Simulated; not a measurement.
# CuAu3TaC, RPBE: a self-consistent calculation at fixed positions

Program: an electronic-structure code (development build), plane waves with its own PAW datasets. The cell is a stack of two films. It was generated, and needn't be a real material.

## Input

Lengths are in Å, energies in eV and positions fractional. Keys for the starting density, mixing and convergence are left out.

```yaml
crystal:
  lattice:
    - [3.531074, 0.012075, 0.020942]
    - [0.012075, 3.487602, 0.004941]
    - [0.04329, 0.010214, 7.299188]
  atoms:
    - { symbol: Cu, position: [0.157569, 0.41985, 0.169141] }
    - { symbol: Au, position: [0.657512, 0.412653, 0.500362] }
    - { symbol: Au, position: [0.680499, 0.931757, 0.163717] }
    - { symbol: Au, position: [0.177993, 0.926274, 0.505011] }
    - { symbol: Ta, position: [0.551239, 0.64966, 0.832991] }
    - { symbol: C, position: [0.03589, 0.149202, 0.829331] }
kpoints:
  mp_grid: { grid: [5, 5, 3], shift: [0.5, 0.0, 0.5] }
magnetization:
  spin_polarized: false
scf:
  occupations: { method: fermi_dirac }
  lower_state_search: "off"
hamiltonian:
  pseudopotentials: { kind: paw }
  xc: rpbe
basis:
  ecutwfc: 420
```

## Result

- Free energy: -56313.4567 eV per cell, -9385.5761 eV per atom (its zero depends on the PAW datasets)
- Energy extrapolated to zero smearing: -56313.4276 eV per cell
- Valence electrons: 93
- k-points at the start of the run: 38
- Spin: not polarised

Electrons near each atom are the smooth valence density's integral over a sphere (radii in Å: Cu 1.40, Au 1.40, Ta 1.40, C 1.06). The spheres may overlap, only waves up to 11 Å⁻¹ are summed, and the values aren't ionic charges.

| Atom | Electrons |
|---|---|
| Cu 1 | 18.78 |
| Au 2 | 18.37 |
| Au 3 | 18.09 |
| Au 4 | 18.31 |
| Ta 5 | 10.93 |
| C 6 | 3.44 |

Long-wave Fourier components of the smooth valence density, as its integral over the cell times exp(-iG·r), in electrons:

| h k l | d, Å | Re | Im |
|---|---|---|---|
| 0 0 1 | 7.299 | -9.59 | -17.0 |
| 0 0 2 | 3.649 | 7.00 | -17.2 |
| 1 0 0 | 3.531 | -3.21 | -0.01 |
| 0 1 0 | 3.487 | -3.95 | 1.02 |
| 1 0 1 | 3.193 | -1.89 | -4.81 |
| 1 0 -1 | 3.164 | 3.10 | 7.35 |
| 0 1 1 | 3.150 | -7.49 | 1.82 |
| 0 1 -1 | 3.143 | 2.71 | 1.86 |
| 1 0 2 | 2.553 | -4.69 | -5.00 |
| 0 1 2 | 2.525 | -0.59 | -0.62 |
| 1 0 -2 | 2.523 | 1.58 | 5.94 |
| 0 1 -2 | 2.518 | 7.30 | -0.40 |
| 1 1 0 | 2.490 | -0.44 | -4.01 |
| 1 -1 0 | 2.473 | 4.48 | 7.54 |

This state isn't known to be the ground state.
